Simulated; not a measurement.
# N4, PBE: a self-consistent calculation at fixed positions

Program: an electronic-structure code (development build), plane waves with its own PAW datasets. The cell is disordered. It was generated, and needn't be a real material.

## Input

Lengths are in Å, energies in eV and positions fractional. Keys for the starting density, mixing and convergence are left out.

```yaml
crystal:
  lattice:
    - [6.162057, -1.117205, 0.633444]
    - [-0.640172, 6.154752, -0.078965]
    - [1.195919, -0.221279, 5.010858]
  atoms:
    - { symbol: "N", position: [0.069163, 0.9436, 0.487458] }
    - { symbol: "N", position: [0.68686, 0.030082, 0.15336] }
    - { symbol: "N", position: [0.402169, 0.476678, 0.294618] }
    - { symbol: "N", position: [0.019865, 0.563161, 0.96052] }
kpoints:
  mp_grid: { grid: [3, 3, 4], shift: [0.0, 0.0, 0.5] }
magnetization:
  spin_polarized: false
scf:
  occupations: { method: cold, width: 0.0792 }
  lower_state_search: "off"
hamiltonian:
  pseudopotentials: { kind: paw }
  xc: pbe
basis:
  ecutwfc: 420
```

## Result

- Free energy: -1505.9181 eV per cell, -376.4795 eV per atom (its zero depends on the PAW datasets)
- Energy extrapolated to zero smearing: -1505.9160 eV per cell
- Valence electrons: 20
- k-points at the start of the run: 18
- Spin: not polarised

Electrons near each atom are the smooth valence density's integral over a sphere (radii in Å: N 1.02). The spheres may overlap, only waves up to 11 Å⁻¹ are summed, and the values aren't ionic charges.

| Atom | Electrons |
|---|---|
| N 1 | 3.93 |
| N 2 | 3.93 |
| N 3 | 3.93 |
| N 4 | 3.93 |

Long-wave Fourier components of the smooth valence density, as its integral over the cell times exp(-iG·r), in electrons:

| h k l | d, Å | Re | Im |
|---|---|---|---|
| 0 1 0 | 5.942 | 0.04 | 1.75 |
| 1 0 0 | 5.718 | 3.02 | -0.87 |
| 0 0 1 | 4.862 | 1.09 | -6.63 |
| 1 -1 0 | 4.818 | 0.33 | 1.26 |
| 1 0 1 | 4.492 | 1.05 | 8.95 |
| 1 -1 1 | 3.981 | -4.00 | 0.38 |
| 0 1 1 | 3.791 | -4.94 | -0.71 |
| 0 1 -1 | 3.735 | -2.28 | 0.43 |
| 1 1 0 | 3.658 | 2.30 | 7.42 |
| 1 1 1 | 3.285 | -2.69 | 0.37 |
| 1 0 -1 | 3.224 | -0.44 | -0.93 |
| 1 -1 -1 | 3.048 | -10.3 | 4.63 |
| 1 -2 0 | 2.985 | -1.37 | 0.33 |
| 0 2 0 | 2.971 | 10.2 | -0.43 |

This state isn't known to be the ground state.
